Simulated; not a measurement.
# V4O10, r2SCAN: a self-consistent calculation at fixed positions

Program: an electronic-structure code (development build), plane waves with its own PAW datasets. The cell is strained, with displaced atoms. It was generated, and needn't be a real material.

## Input

Lengths are in Å, energies in eV and positions fractional. Keys for the starting density, mixing and convergence are left out.

```yaml
crystal:
  lattice:
    - [-0.659152, 3.072318, 4.755637]
    - [6.01831, -1.532423, 0.031172]
    - [0.644871, 2.999246, -4.712]
  atoms:
    - { symbol: V, position: [0.265266, 0.281415, 0.863363] }
    - { symbol: V, position: [0.770684, 0.271592, 0.365899] }
    - { symbol: V, position: [0.24113, 0.725671, 0.624156] }
    - { symbol: V, position: [0.733308, 0.72064, 0.135396] }
    - { symbol: O, position: [0.23945, 0.992199, 0.745253] }
    - { symbol: O, position: [0.748412, 0.995639, 0.245763] }
    - { symbol: O, position: [0.371986, 0.216815, 0.241302] }
    - { symbol: O, position: [0.881514, 0.229089, 0.745081] }
    - { symbol: O, position: [0.131462, 0.785259, 0.256937] }
    - { symbol: O, position: [0.631546, 0.778457, 0.751414] }
    - { symbol: O, position: [0.318904, 0.617358, 0.974724] }
    - { symbol: O, position: [0.838257, 0.598883, 0.484206] }
    - { symbol: O, position: [0.171332, 0.389224, 0.515606] }
    - { symbol: O, position: [0.68731, 0.391834, 0.029631] }
kpoints:
  mp_grid: { grid: [4, 3, 4], shift: [0.5, 0.5, 0.5] }
magnetization:
  spin_polarized: false
scf:
  occupations: { method: fermi_dirac, width: 0.0132 }
  lower_state_search: "off"
hamiltonian:
  pseudopotentials: { kind: paw }
  xc: r2scan
basis:
  ecutwfc: 500
```

## Result

- Free energy: -17356.0548 eV per cell, -1239.7182 eV per atom (its zero depends on the PAW datasets)
- Energy extrapolated to zero smearing: -17356.0548 eV per cell
- Valence electrons: 112
- k-points at the start of the run: 24
- Spin: not polarised

Electrons near each atom are the smooth valence density's integral over a sphere (radii in Å: V 1.40, O 0.95). The spheres may overlap, only waves up to 11 Å⁻¹ are summed, and the values aren't ionic charges.

| Atom | Electrons |
|---|---|
| V 1 | 12.80 |
| V 2 | 13.08 |
| V 3 | 13.08 |
| V 4 | 12.90 |
| O 5 | 5.69 |
| O 6 | 5.73 |
| O 7 | 5.50 |
| O 8 | 5.53 |
| O 9 | 5.52 |
| O 10 | 5.51 |
| O 11 | 5.63 |
| O 12 | 5.65 |
| O 13 | 5.66 |
| O 14 | 5.65 |

Long-wave Fourier components of the smooth valence density, as its integral over the cell times exp(-iG·r), in electrons:

| h k l | d, Å | Re | Im |
|---|---|---|---|
| 0 1 0 | 5.964 | -9.46 | 0.31 |
| 0 0 1 | 5.036 | -0.85 | -0.52 |
| 1 0 0 | 4.957 | 1.47 | -0.40 |
| 1 0 -1 | 4.738 | -40.8 | 0.70 |
| 1 -1 0 | 4.471 | -1.41 | 0.79 |
| 0 1 -1 | 4.155 | 0.10 | 0.49 |
| 1 -1 -1 | 3.969 | 32.6 | -0.98 |
| 0 1 1 | 3.600 | -0.29 | -0.64 |
| 1 1 -1 | 3.496 | -18.4 | 0.42 |
| 1 1 0 | 3.379 | 0.07 | -1.61 |
| 0 2 0 | 2.982 | -34.2 | 1.21 |
| 1 -1 1 | 2.944 | 8.32 | 0.44 |
| 1 -2 0 | 2.942 | -0.08 | -0.01 |
| 1 0 1 | 2.940 | 11.3 | 1.02 |

This state isn't known to be the ground state.
